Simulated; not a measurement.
# Pr2S4, a composed functional: a self-consistent calculation at fixed positions

Program: an electronic-structure code (development build), plane waves with its own PAW datasets. The cell is a known structure type with other elements put in, at an estimated volume. It was generated, and needn't be a real material.

## Input

Lengths are in Å, energies in eV and positions fractional. Keys for the starting density, mixing and convergence are left out.

```yaml
crystal:
  lattice:
    - [0.0, 3.950325, 3.950325]
    - [3.950325, 0.0, 3.950325]
    - [3.950325, 3.950325, 0.0]
  atoms:
    - { symbol: Pr, position: [0.0, 0.0, 0.0], spin: 2.0 }
    - { symbol: Pr, position: [0.25, 0.25, 0.25], spin: 2.0 }
    - { symbol: S, position: [0.625, 0.625, 0.625] }
    - { symbol: S, position: [0.125, 0.625, 0.625] }
    - { symbol: S, position: [0.625, 0.625, 0.125] }
    - { symbol: S, position: [0.625, 0.125, 0.625] }
kpoints:
  mp_grid: { grid: [4, 4, 4], shift: [0, 0, 0] }
magnetization:
  spin_polarized: true
scf:
  occupations: { method: fermi_dirac }
hamiltonian:
  pseudopotentials: { kind: paw }
  xc:
    exchange: pbe
    correlation: pbe
    exx: { coeff: 0.446, omega: 0.198 }
basis:
  ecutwfc: 420
```

## Result

- Free energy: -17494.2934 eV per cell, -2915.7156 eV per atom (its zero depends on the PAW datasets)
- Energy extrapolated to zero smearing: -17494.2597 eV per cell
- Valence electrons: 50
- k-points at the start of the run: 8
- Spin: collinear
- Total spin moment of the cell: about 6.5 μB

Electrons near each atom are the smooth valence density's integral over a sphere (radii in Å: Pr 1.40, S 1.32). The spheres may overlap, only waves up to 11 Å⁻¹ are summed, and the values aren't ionic charges. The spin moments are the program's own, from other spheres that don't overlap.

| Atom | Electrons | Spin moment, μB |
|---|---|---|
| Pr 1 | 10.31 | 2.49 |
| Pr 2 | 10.31 | 2.49 |
| S 3 | 5.21 | 0.14 |
| S 4 | 5.21 | 0.14 |
| S 5 | 5.20 | 0.12 |
| S 6 | 5.21 | 0.14 |

Long-wave Fourier components of the smooth valence density, as its integral over the cell times exp(-iG·r), in electrons:

| h k l | d, Å | Re | Im |
|---|---|---|---|
| 0 0 1 | 4.561 | 2.59 | -2.59 |
| 0 1 0 | 4.561 | 2.55 | -2.55 |
| 1 0 0 | 4.561 | 2.55 | -2.55 |
| 1 1 1 | 4.561 | 2.55 | 2.55 |
| 0 1 1 | 3.950 | 0.00 | -0.02 |
| 1 0 1 | 3.950 | 0.00 | -0.02 |
| 1 1 0 | 3.950 | 0.00 | 0.02 |
| 0 1 -1 | 2.793 | 9.74 | 0.00 |
| 1 0 -1 | 2.793 | 9.74 | 0.00 |
| 1 1 2 | 2.793 | 9.74 | 0.00 |
| 1 2 1 | 2.793 | 9.65 | 0.00 |
| 1 -1 0 | 2.793 | 9.65 | 0.00 |
| 2 1 1 | 2.793 | 9.65 | 0.00 |
| 0 1 2 | 2.382 | 6.01 | 6.01 |

This state isn't known to be the ground state. An open f shell has many self-consistent states, and a run often ends in a higher one.
